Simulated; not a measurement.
# PBO4I, a composed functional: a self-consistent calculation at fixed positions

Program: an electronic-structure code (development build), plane waves with its own PAW datasets. The cell is a crystal's, with a point defect. It was generated, and needn't be a real material.

## Input

Lengths are in Å, energies in eV and positions fractional. Keys for the starting density, mixing and convergence are left out.

```yaml
crystal:
  lattice:
    - [0.009034, 5.210821, -0.115972]
    - [5.334584, 0.009034, -0.022575]
    - [2.68911, 2.698808, -4.008836]
  atoms:
    - { symbol: P, position: [0.003267, 0.988528, 0.983806] }
    - { symbol: B, position: [0.771683, 0.240766, 0.487572] }
    - { symbol: O, position: [0.375811, 0.258077, 0.770279] }
    - { symbol: O, position: [0.73284, 0.144329, 0.250845] }
    - { symbol: O, position: [0.879053, 0.981092, 0.761055] }
    - { symbol: O, position: [0.985654, 0.585504, 0.291803] }
    - { symbol: I, position: [0.353535, 0.804552, 0.327553] }
kpoints:
  mp_grid: { grid: [4, 4, 5], shift: [0.5, 0.0, 0.0] }
magnetization:
  spin_polarized: false
scf:
  occupations: { method: fermi_dirac }
  lower_state_search: "off"
hamiltonian:
  pseudopotentials: { kind: paw }
  xc: { exchange: r2scan, correlation: pbesol }
total_charge: -1
basis:
  ecutwfc: 500
```

## Result

- Free energy: -10721.7102 eV per cell, -1531.6729 eV per atom (its zero depends on the PAW datasets)
- Energy extrapolated to zero smearing: -10721.6793 eV per cell
- Valence electrons: 50
- k-points at the start of the run: 40
- Spin: not polarised

Electrons near each atom are the smooth valence density's integral over a sphere (radii in Å: P 1.39, B 1.15, O 0.95, I 1.40). The spheres may overlap, only waves up to 11 Å⁻¹ are summed, and the values aren't ionic charges.

| Atom | Electrons |
|---|---|
| P 1 | 5.65 |
| B 2 | 2.71 |
| O 3 | 5.66 |
| O 4 | 5.64 |
| O 5 | 5.79 |
| O 6 | 5.71 |
| I 7 | 15.24 |

Long-wave Fourier components of the smooth valence density, as its integral over the cell times exp(-iG·r), in electrons:

| h k l | d, Å | Re | Im |
|---|---|---|---|
| 1 0 1 | 4.435 | 1.40 | 5.62 |
| 0 1 1 | 4.434 | 15.8 | -2.70 |
| 0 1 0 | 4.399 | 10.8 | 4.68 |
| 1 0 0 | 4.256 | -0.21 | -3.05 |
| 0 0 1 | 3.937 | -5.24 | -10.7 |
| 1 1 1 | 3.732 | -12.3 | 0.08 |
| 1 -1 0 | 3.720 | -11.0 | 2.96 |
| 1 1 2 | 2.761 | 3.83 | -3.98 |
| 1 -1 1 | 2.740 | 10.3 | 20.0 |
| 1 -1 -1 | 2.669 | 4.79 | -21.8 |
| 0 2 1 | 2.667 | 0.78 | 4.07 |
| 1 1 0 | 2.658 | 5.94 | 3.25 |
| 2 0 1 | 2.603 | 1.41 | -0.98 |
| 1 0 2 | 2.387 | 5.79 | -2.14 |

This state isn't known to be the ground state.
